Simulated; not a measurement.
# Li4Co2Sn2S8, r2SCAN: a self-consistent calculation at fixed positions

Program: an electronic-structure code (development build), plane waves with its own PAW datasets. The cell is strained, with displaced atoms. It was generated, and needn't be a real material.

## Input

Lengths are in Å, energies in eV and positions fractional. Keys for the starting density, mixing and convergence are left out.

```yaml
crystal:
  lattice:
    - [6.350811, -0.068293, -0.058392]
    - [-0.072333, 6.778711, -0.007868]
    - [-0.071433, -0.009317, 8.354472]
  atoms:
    - { symbol: Li, position: [0.327909, 0.126458, 0.472428] }
    - { symbol: Li, position: [0.823933, 0.828362, 0.953923] }
    - { symbol: Li, position: [0.316786, 0.65595, 0.223229] }
    - { symbol: Li, position: [0.819148, 0.338445, 0.724158] }
    - { symbol: Co, position: [0.779635, 0.306447, 0.178869] }
    - { symbol: Co, position: [0.283926, 0.696987, 0.666192] }
    - { symbol: Sn, position: [0.325157, 0.175726, 0.965486] }
    - { symbol: Sn, position: [0.767293, 0.819189, 0.444637] }
    - { symbol: S, position: [0.428684, 0.340516, 0.215714] }
    - { symbol: S, position: [0.922036, 0.669448, 0.701983] }
    - { symbol: S, position: [0.919163, 0.219069, 0.930017] }
    - { symbol: S, position: [0.431418, 0.834277, 0.471657] }
    - { symbol: S, position: [0.414512, 0.829683, 0.940951] }
    - { symbol: S, position: [0.895413, 0.173039, 0.451848] }
    - { symbol: S, position: [0.38787, 0.350082, 0.700505] }
    - { symbol: S, position: [0.923978, 0.630815, 0.188259] }
kpoints:
  mp_grid: { grid: [3, 3, 2], shift: [0.0, 0.0, 0.5] }
magnetization:
  spin_polarized: false
scf:
  occupations: { method: cold, width: 0.1418 }
  lower_state_search: "off"
hamiltonian:
  pseudopotentials: { kind: paw }
  xc: r2scan
basis:
  ecutwfc: 500
```

## Result

- Free energy: -30414.8905 eV per cell, -1900.9307 eV per atom (its zero depends on the PAW datasets)
- Energy extrapolated to zero smearing: -30414.8555 eV per cell
- Valence electrons: 122
- k-points at the start of the run: 9
- Spin: not polarised

Electrons near each atom are the smooth valence density's integral over a sphere (radii in Å: Li 1.40, Co 1.39, Sn 1.40, S 1.32). The spheres may overlap, only waves up to 11 Å⁻¹ are summed, and the values aren't ionic charges.

| Atom | Electrons |
|---|---|
| Li 1 | 2.93 |
| Li 2 | 2.64 |
| Li 3 | 2.79 |
| Li 4 | 3.21 |
| Co 5 | 16.35 |
| Co 6 | 16.50 |
| Sn 7 | 12.16 |
| Sn 8 | 12.36 |
| S 9 | 5.37 |
| S 10 | 5.31 |
| S 11 | 5.37 |
| S 12 | 5.78 |
| S 13 | 5.26 |
| S 14 | 5.23 |
| S 15 | 5.24 |
| S 16 | 5.22 |

Long-wave Fourier components of the smooth valence density, as its integral over the cell times exp(-iG·r), in electrons:

| h k l | d, Å | Re | Im |
|---|---|---|---|
| 0 0 1 | 8.353 | -1.36 | -0.04 |
| 0 1 0 | 6.777 | -3.26 | -0.28 |
| 1 0 0 | 6.349 | -4.44 | 1.48 |
| 0 1 -1 | 5.270 | 15.9 | -29.0 |
| 0 1 1 | 5.256 | -19.1 | -27.4 |
| 1 0 -1 | 5.099 | -28.2 | 0.40 |
| 1 0 1 | 5.012 | 27.3 | -6.70 |
| 1 -1 0 | 4.684 | -13.9 | 0.86 |
| 1 1 0 | 4.585 | 6.43 | -1.90 |
| 0 0 2 | 4.177 | 0.08 | -11.9 |
| 1 -1 -1 | 4.105 | 2.99 | -14.3 |
| 1 -1 1 | 4.066 | -8.39 | -14.2 |
| 1 1 -1 | 4.044 | 0.73 | -8.34 |
| 1 1 1 | 3.995 | -7.23 | -6.85 |

This state isn't known to be the ground state.
